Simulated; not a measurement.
# Bi4O8, a composed functional: a self-consistent calculation at fixed positions

Program: an electronic-structure code (development build), plane waves with its own PAW datasets. The cell is strained, with displaced atoms. It was generated, and needn't be a real material.

## Input

Lengths are in Å, energies in eV and positions fractional. Keys for the starting density, mixing and convergence are left out.

```yaml
crystal:
  lattice:
    - [11.202072, -0.158651, 0.102778]
    - [-0.046508, 3.393635, -0.092131]
    - [-1.1609, -0.177742, 7.121822]
  atoms:
    - { symbol: Bi, position: [0.094754, 0.286269, 0.404346] }
    - { symbol: Bi, position: [0.912485, 0.770035, 0.611574] }
    - { symbol: Bi, position: [0.619883, 0.255276, 0.663437] }
    - { symbol: Bi, position: [0.389385, 0.723369, 0.355846] }
    - { symbol: O, position: [0.521918, 0.231437, 0.378176] }
    - { symbol: O, position: [0.484387, 0.798687, 0.648299] }
    - { symbol: O, position: [0.894935, 0.279155, 0.771466] }
    - { symbol: O, position: [0.085597, 0.731198, 0.213568] }
    - { symbol: O, position: [0.929227, 0.282584, 0.410753] }
    - { symbol: O, position: [0.093642, 0.732106, 0.599173] }
    - { symbol: O, position: [0.280115, 0.273629, 0.442389] }
    - { symbol: O, position: [0.724911, 0.785665, 0.552302] }
kpoints:
  mp_grid: { grid: [2, 5, 3], shift: [0.5, 0.0, 0.0] }
magnetization:
  spin_polarized: false
scf:
  occupations: { method: fermi_dirac }
  lower_state_search: "off"
hamiltonian:
  pseudopotentials: { kind: paw }
  xc: { exchange: rpw86, correlation: pbe }
basis:
  ecutwfc: 420
```

## Result

- Free energy: -54501.1090 eV per cell, -4541.7591 eV per atom (its zero depends on the PAW datasets)
- Energy extrapolated to zero smearing: -54501.0691 eV per cell
- Valence electrons: 108
- k-points at the start of the run: 15
- Spin: not polarised

Electrons near each atom are the smooth valence density's integral over a sphere (radii in Å: Bi 1.40, O 0.95). The spheres may overlap, only waves up to 11 Å⁻¹ are summed, and the values aren't ionic charges.

| Atom | Electrons |
|---|---|
| Bi 1 | 13.41 |
| Bi 2 | 13.12 |
| Bi 3 | 12.82 |
| Bi 4 | 12.83 |
| O 5 | 5.66 |
| O 6 | 5.65 |
| O 7 | 5.64 |
| O 8 | 5.56 |
| O 9 | 5.81 |
| O 10 | 5.75 |
| O 11 | 5.71 |
| O 12 | 5.67 |

Long-wave Fourier components of the smooth valence density, as its integral over the cell times exp(-iG·r), in electrons:

| h k l | d, Å | Re | Im |
|---|---|---|---|
| 1 0 0 | 11.067 | 8.68 | 0.20 |
| 0 0 1 | 7.124 | -60.9 | 2.71 |
| 1 0 -1 | 6.457 | 24.7 | 1.37 |
| 1 0 1 | 5.612 | -29.2 | 1.03 |
| 2 0 0 | 5.534 | 22.6 | -1.06 |
| 2 0 -1 | 4.735 | -10.3 | 1.28 |
| 2 0 1 | 4.078 | -8.80 | -0.81 |
| 3 0 0 | 3.689 | 1.51 | -0.89 |
| 0 0 2 | 3.562 | -1.09 | -0.34 |
| 1 0 -2 | 3.553 | -14.6 | -0.12 |
| 3 0 -1 | 3.502 | 18.5 | 2.43 |
| 0 1 0 | 3.389 | -3.25 | -0.11 |
| 1 -1 0 | 3.273 | -8.03 | 3.09 |
| 1 0 2 | 3.249 | 22.1 | -5.00 |

This state isn't known to be the ground state.
